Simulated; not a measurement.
# Os2Sb4, PBE: a self-consistent calculation at fixed positions

Program: an electronic-structure code (development build), plane waves with its own PAW datasets. The cell is a known structure type with other elements put in, then strained and with its atoms displaced. It was generated, and needn't be a real material.

## Input

Lengths are in Å, energies in eV and positions fractional. Keys for the starting density, mixing and convergence are left out.

```yaml
crystal:
  lattice:
    - [6.104244, 0.102859, 0.008821]
    - [0.117657, 6.82246, 0.06931]
    - [0.004911, 0.033734, 3.32974]
  atoms:
    - { symbol: Os, position: [0.99327, 0.010405, 0.02761] }
    - { symbol: Os, position: [0.495825, 0.498596, 0.502705] }
    - { symbol: Sb, position: [0.175954, 0.362827, 0.997838] }
    - { symbol: Sb, position: [0.822562, 0.631388, 0.992428] }
    - { symbol: Sb, position: [0.672043, 0.132227, 0.48872] }
    - { symbol: Sb, position: [0.32613, 0.866905, 0.506767] }
kpoints:
  mp_grid: { grid: [3, 3, 5], shift: [0.0, 0.0, 0.5] }
magnetization:
  spin_polarized: false
scf:
  occupations: { method: fermi_dirac }
  lower_state_search: "off"
hamiltonian:
  pseudopotentials: { kind: paw }
  xc: pbe
basis:
  ecutwfc: 420
```

## Result

- Free energy: -48706.5559 eV per cell, -8117.7593 eV per atom (its zero depends on the PAW datasets)
- Energy extrapolated to zero smearing: -48706.5453 eV per cell
- Valence electrons: 92
- k-points at the start of the run: 23
- Spin: not polarised

Electrons near each atom are the smooth valence density's integral over a sphere (radii in Å: Os 1.40, Sb 1.40). The spheres may overlap, only waves up to 11 Å⁻¹ are summed, and the values aren't ionic charges.

| Atom | Electrons |
|---|---|
| Os 1 | 14.78 |
| Os 2 | 14.77 |
| Sb 3 | 13.18 |
| Sb 4 | 13.14 |
| Sb 5 | 13.23 |
| Sb 6 | 13.16 |

Long-wave Fourier components of the smooth valence density, as its integral over the cell times exp(-iG·r), in electrons:

| h k l | d, Å | Re | Im |
|---|---|---|---|
| 0 1 0 | 6.819 | 0.18 | -1.33 |
| 1 0 0 | 6.101 | -0.54 | 0.21 |
| 1 1 0 | 4.626 | 10.5 | -0.29 |
| 1 -1 0 | 4.472 | 10.9 | 1.36 |
| 0 2 0 | 3.409 | 16.1 | -1.27 |
| 0 0 1 | 3.329 | -0.14 | -1.27 |
| 2 0 0 | 3.051 | -2.64 | 1.05 |
| 1 2 0 | 3.020 | 31.2 | -0.43 |
| 0 1 1 | 3.016 | -6.67 | -3.07 |
| 0 1 -1 | 2.968 | -4.56 | 1.49 |
| 1 -2 0 | 2.934 | -30.8 | 1.98 |
| 1 0 1 | 2.925 | 34.2 | -0.65 |
| 1 0 -1 | 2.920 | 32.8 | 2.05 |
| 2 1 0 | 2.821 | -19.9 | -0.69 |

This state isn't known to be the ground state.
